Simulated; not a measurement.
# Ga6Tl2H6, a composed functional: a self-consistent calculation at fixed positions

Program: an electronic-structure code (development build), plane waves with its own PAW datasets. The cell is a known structure type with other elements put in, then strained and with its atoms displaced. It was generated, and needn't be a real material.

## Input

Lengths are in Å, energies in eV and positions fractional. Keys for the starting density, mixing and convergence are left out.

```yaml
crystal:
  lattice:
    - [-0.042261, 4.840406, 4.889201]
    - [4.80283, 0.01216, 4.83478]
    - [4.808336, 4.791491, 0.006654]
  atoms:
    - { symbol: Ga, position: [0.865166, 0.130449, 0.142745] }
    - { symbol: Ga, position: [0.17284, 0.876091, 0.110498] }
    - { symbol: Ga, position: [0.147774, 0.857388, 0.863735] }
    - { symbol: Ga, position: [0.849309, 0.139093, 0.867737] }
    - { symbol: Ga, position: [0.149376, 0.165149, 0.858156] }
    - { symbol: Ga, position: [0.879807, 0.874741, 0.141269] }
    - { symbol: Tl, position: [0.251561, 0.236445, 0.261633] }
    - { symbol: Tl, position: [0.758084, 0.76387, 0.710798] }
    - { symbol: H, position: [0.742793, 0.251085, 0.260089] }
    - { symbol: H, position: [0.275813, 0.715498, 0.266361] }
    - { symbol: H, position: [0.266537, 0.746015, 0.721989] }
    - { symbol: H, position: [0.761945, 0.263559, 0.715007] }
    - { symbol: H, position: [0.270402, 0.266387, 0.73693] }
    - { symbol: H, position: [0.726865, 0.739792, 0.267565] }
kpoints:
  mp_grid: { grid: [3, 3, 3], shift: [0.0, 0.0, 0.5] }
magnetization:
  spin_polarized: false
scf:
  occupations: { method: fermi_dirac }
  lower_state_search: "off"
hamiltonian:
  pseudopotentials: { kind: paw }
  xc: { exchange: { slater: 0.46, rpw86: 0.54 }, correlation: pbe }
basis:
  ecutwfc: 420
```

## Result

- Free energy: -45159.4919 eV per cell, -3225.6780 eV per atom (its zero depends on the PAW datasets)
- Energy extrapolated to zero smearing: -45159.4917 eV per cell
- Valence electrons: 110
- k-points at the start of the run: 14
- Spin: not polarised

Electrons near each atom are the smooth valence density's integral over a sphere (radii in Å: Ga 1.40, Tl 1.40, H 0.66). The spheres may overlap, only waves up to 11 Å⁻¹ are summed, and the values aren't ionic charges.

| Atom | Electrons |
|---|---|
| Ga 1 | 15.80 |
| Ga 2 | 15.21 |
| Ga 3 | 14.89 |
| Ga 4 | 14.82 |
| Ga 5 | 14.62 |
| Ga 6 | 15.83 |
| Tl 7 | 11.10 |
| Tl 8 | 11.10 |
| H 9 | 1.01 |
| H 10 | 0.86 |
| H 11 | 0.91 |
| H 12 | 0.97 |
| H 13 | 1.11 |
| H 14 | 0.74 |

Long-wave Fourier components of the smooth valence density, as its integral over the cell times exp(-iG·r), in electrons:

| h k l | d, Å | Re | Im |
|---|---|---|---|
| 1 0 0 | 5.635 | 41.8 | -2.83 |
| 1 1 1 | 5.570 | 43.7 | -4.11 |
| 0 0 1 | 5.559 | 41.8 | 0.54 |
| 0 1 0 | 5.551 | 45.9 | -1.93 |
| 1 1 0 | 4.858 | 22.2 | -1.22 |
| 0 1 1 | 4.826 | 22.9 | -3.95 |
| 1 0 1 | 4.809 | 22.2 | -4.27 |
| 1 0 -1 | 3.441 | 25.7 | -4.20 |
| 2 1 1 | 3.440 | 23.6 | 1.12 |
| 1 -1 0 | 3.420 | 25.0 | 0.95 |
| 1 2 1 | 3.407 | 26.9 | 0.41 |
| 0 1 -1 | 3.397 | 28.3 | 0.38 |
| 1 1 2 | 3.394 | 26.8 | -2.22 |
| 2 1 0 | 2.945 | 1.22 | 3.18 |

This state isn't known to be the ground state.
